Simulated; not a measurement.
# La2Ni2O2C2, a composed functional: a self-consistent calculation at fixed positions

Program: an electronic-structure code (development build), plane waves with its own PAW datasets. The cell is a known structure type with other elements put in, then strained and with its atoms displaced. It was generated, and needn't be a real material.

## Input

Lengths are in Å, energies in eV and positions fractional. Keys for the starting density, mixing and convergence are left out.

```yaml
crystal:
  lattice:
    - [3.885951, -0.044842, -0.040992]
    - [-0.044842, 3.861159, 0.009417]
    - [-0.082064, 0.018851, 7.741763]
  atoms:
    - { symbol: La, position: [0.250916, 0.266295, 0.161117] }
    - { symbol: La, position: [0.748027, 0.809696, 0.836741] }
    - { symbol: Ni, position: [0.710114, 0.223827, 0.506625] }
    - { symbol: Ni, position: [0.280992, 0.76782, 0.489574] }
    - { symbol: O, position: [0.725252, 0.284623, 0.984613] }
    - { symbol: O, position: [0.286498, 0.793058, 0.976254] }
    - { symbol: C, position: [0.259088, 0.217478, 0.652602] }
    - { symbol: C, position: [0.799326, 0.741901, 0.370537] }
kpoints:
  mp_grid: { grid: [5, 5, 3], shift: [0.0, 0.5, 0.5] }
magnetization:
  spin_polarized: false
scf:
  occupations: { method: gaussian, width: 0.0443 }
  lower_state_search: "off"
hamiltonian:
  pseudopotentials: { kind: paw }
  xc:
    exchange: { pbe: { weight: 1.0, kappa: 1.266, mu: 0.1736 } }
    correlation: lyp
basis:
  ecutwfc: 420
```

## Result

- Free energy: -25684.6092 eV per cell, -3210.5762 eV per atom (its zero depends on the PAW datasets)
- Energy extrapolated to zero smearing: -25684.6074 eV per cell
- Valence electrons: 78
- k-points at the start of the run: 38
- Spin: not polarised

Electrons near each atom are the smooth valence density's integral over a sphere (radii in Å: La 1.40, Ni 1.38, O 0.95, C 1.06). The spheres may overlap, only waves up to 11 Å⁻¹ are summed, and the values aren't ionic charges.

| Atom | Electrons |
|---|---|
| La 1 | 8.31 |
| La 2 | 8.59 |
| Ni 3 | 17.66 |
| Ni 4 | 17.70 |
| O 5 | 5.79 |
| O 6 | 5.80 |
| C 7 | 3.39 |
| C 8 | 3.45 |

Long-wave Fourier components of the smooth valence density, as its integral over the cell times exp(-iG·r), in electrons:

| h k l | d, Å | Re | Im |
|---|---|---|---|
| 0 0 1 | 7.740 | -17.7 | 1.48 |
| 1 0 0 | 3.885 | -8.01 | -0.17 |
| 0 0 2 | 3.870 | 33.4 | 3.44 |
| 0 1 0 | 3.860 | 6.40 | -0.20 |
| 1 0 -1 | 3.502 | 9.93 | 0.95 |
| 0 1 1 | 3.461 | -6.16 | 1.96 |
| 0 1 -1 | 3.448 | -0.42 | -3.38 |
| 1 0 1 | 3.443 | -1.78 | -0.93 |
| 1 0 -2 | 2.771 | -0.24 | 0.28 |
| 1 -1 0 | 2.770 | -23.6 | -1.45 |
| 0 1 2 | 2.739 | -9.87 | 1.53 |
| 0 1 -2 | 2.727 | 16.1 | -0.70 |
| 1 0 2 | 2.713 | -14.0 | 0.76 |
| 1 1 0 | 2.707 | 21.5 | 0.81 |

This state isn't known to be the ground state.
